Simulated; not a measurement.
# I6Y2, a composed functional: a self-consistent calculation at fixed positions

Program: an electronic-structure code (development build), plane waves with its own PAW datasets. The cell is a crystal's, with a point defect. It was generated, and needn't be a real material.

## Input

Lengths are in Å, energies in eV and positions fractional. Keys for the starting density, mixing and convergence are left out.

```yaml
crystal:
  lattice:
    - [7.548939, 0.07609, -0.072169]
    - [-3.708573, 6.530157, -0.019637]
    - [-3.819599, 2.091539, 7.076521]
  atoms:
    - { symbol: I, position: [0.061315, 0.589503, 0.249] }
    - { symbol: I, position: [0.405305, 0.227845, 0.249122] }
    - { symbol: I, position: [0.781905, 0.923714, 0.254852] }
    - { symbol: I, position: [0.917767, 0.404186, 0.729973] }
    - { symbol: "Y", position: [0.58115, 0.784013, 0.739868] }
    - { symbol: I, position: [0.231851, 0.070375, 0.763566] }
    - { symbol: I, position: [0.189232, 0.831264, 0.496237] }
    - { symbol: "Y", position: [0.806954, 0.16188, 0.49783] }
kpoints:
  mp_grid: { grid: [3, 3, 3], shift: [0.5, 0.5, 0.0] }
magnetization:
  spin_polarized: false
scf:
  occupations: { method: fermi_dirac }
  lower_state_search: "off"
hamiltonian:
  pseudopotentials: { kind: paw }
  xc:
    exchange: { pbe: { weight: 1.0, kappa: 0.996, mu: 0.2197 } }
    correlation: lda
basis:
  ecutwfc: 420
```

## Result

- Free energy: -53256.4019 eV per cell, -6657.0502 eV per atom (its zero depends on the PAW datasets)
- Energy extrapolated to zero smearing: -53256.2596 eV per cell
- Valence electrons: 124
- k-points at the start of the run: 14
- Spin: not polarised

Electrons near each atom are the smooth valence density's integral over a sphere (radii in Å: I 1.40, Y 1.40). The spheres may overlap, only waves up to 11 Å⁻¹ are summed, and the values aren't ionic charges.

| Atom | Electrons |
|---|---|
| I 1 | 15.13 |
| I 2 | 15.18 |
| I 3 | 15.17 |
| I 4 | 15.16 |
| Y 5 | 8.88 |
| I 6 | 15.11 |
| I 7 | 15.22 |
| Y 8 | 8.94 |

Long-wave Fourier components of the smooth valence density, as the integral over the cell of the density times exp(-iG·r), in electrons:

| h k l | d, Å | Re | Im |
|---|---|---|---|
| 0 0 1 | 7.057 | -25.9 | -7.01 |
| 0 1 0 | 6.302 | 17.7 | -1.01 |
| 1 0 0 | 6.257 | 20.0 | -8.05 |
| 1 -1 -1 | 6.217 | 18.1 | 7.71 |
| 1 0 -1 | 5.664 | -13.0 | -0.11 |
| 0 1 1 | 5.539 | -2.88 | -5.38 |
| 1 -1 0 | 5.512 | -17.3 | -11.7 |
| 0 1 -1 | 4.155 | -14.2 | -5.49 |
| 1 -1 -2 | 4.117 | -12.2 | -1.91 |
| 1 0 1 | 4.080 | -4.40 | 5.04 |
| 1 1 0 | 3.820 | -13.6 | 3.02 |
| 2 -1 -1 | 3.773 | -16.2 | -6.93 |
| 1 -2 -1 | 3.755 | -13.9 | 4.04 |
| 1 0 -2 | 3.605 | -6.12 | -1.42 |

This state isn't known to be the ground state.
